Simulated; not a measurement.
# AuCu3, HSE06: a self-consistent calculation at fixed positions

Program: an electronic-structure code (development build), plane waves with its own PAW datasets. The cell is strained, with displaced atoms. It was generated, and needn't be a real material.

## Input

Lengths are in Å, energies in eV and positions fractional. Keys for the starting density, mixing and convergence are left out.

```yaml
crystal:
  lattice:
    - [3.753918, -0.017623, 0.00522]
    - [-0.017623, 3.750109, 0.005933]
    - [0.00522, 0.005933, 3.790191]
  atoms:
    - { symbol: Au, position: [0.988602, 0.995485, 0.95015] }
    - { symbol: Cu, position: [0.987569, 0.489915, 0.508109], spin: 1.0 }
    - { symbol: Cu, position: [0.533016, 0.996781, 0.506344], spin: 1.0 }
    - { symbol: Cu, position: [0.50179, 0.495051, 0.992279], spin: 1.0 }
kpoints:
  mp_grid: { grid: [5, 5, 5], shift: [0, 0, 0] }
magnetization:
  spin_polarized: true
scf:
  occupations: { method: gaussian, width: 0.0699 }
hamiltonian:
  pseudopotentials: { kind: paw }
  xc: hse06
basis:
  ecutwfc: 420
```

## Result

- Free energy: -33024.5926 eV per cell, -8256.1482 eV per atom (its zero depends on the PAW datasets)
- Energy extrapolated to zero smearing: -33024.5903 eV per cell
- Valence electrons: 76
- k-points at the start of the run: 63
- Spin: collinear
- Total spin moment of the cell: about 0.2 μB

Electrons near each atom are the smooth valence density's integral over a sphere (radii in Å: Au 1.40, Cu 1.40). The spheres may overlap, only waves up to 11 Å⁻¹ are summed, and the values aren't ionic charges. The spin moments are the program's own, from other spheres that don't overlap.

| Atom | Electrons | Spin moment, μB |
|---|---|---|
| Au 1 | 18.07 | 0.05 |
| Cu 2 | 18.74 | 0.04 |
| Cu 3 | 18.78 | 0.04 |
| Cu 4 | 18.70 | 0.03 |

Long-wave Fourier components of the smooth valence density, as its integral over the cell times exp(-iG·r), in electrons:

| h k l | d, Å | Re | Im |
|---|---|---|---|
| 0 0 1 | 3.790 | -2.74 | 6.53 |
| 1 0 0 | 3.754 | -1.83 | 5.71 |
| 0 1 0 | 3.750 | -2.06 | -0.79 |
| 1 0 1 | 2.671 | -4.57 | -0.35 |
| 0 1 1 | 2.670 | -3.95 | 2.85 |
| 1 -1 0 | 2.666 | -3.05 | 2.78 |
| 1 0 -1 | 2.663 | -3.75 | -5.75 |
| 0 1 -1 | 2.662 | -3.88 | -1.94 |
| 1 1 0 | 2.641 | -3.11 | 1.92 |
| 1 -1 -1 | 2.181 | 44.0 | -4.73 |
| 1 -1 1 | 2.180 | 43.7 | -0.78 |
| 1 1 1 | 2.171 | 43.4 | 2.41 |
| 1 1 -1 | 2.162 | 43.8 | -1.49 |
| 0 0 2 | 1.895 | 37.9 | 2.82 |

This state isn't known to be the ground state.
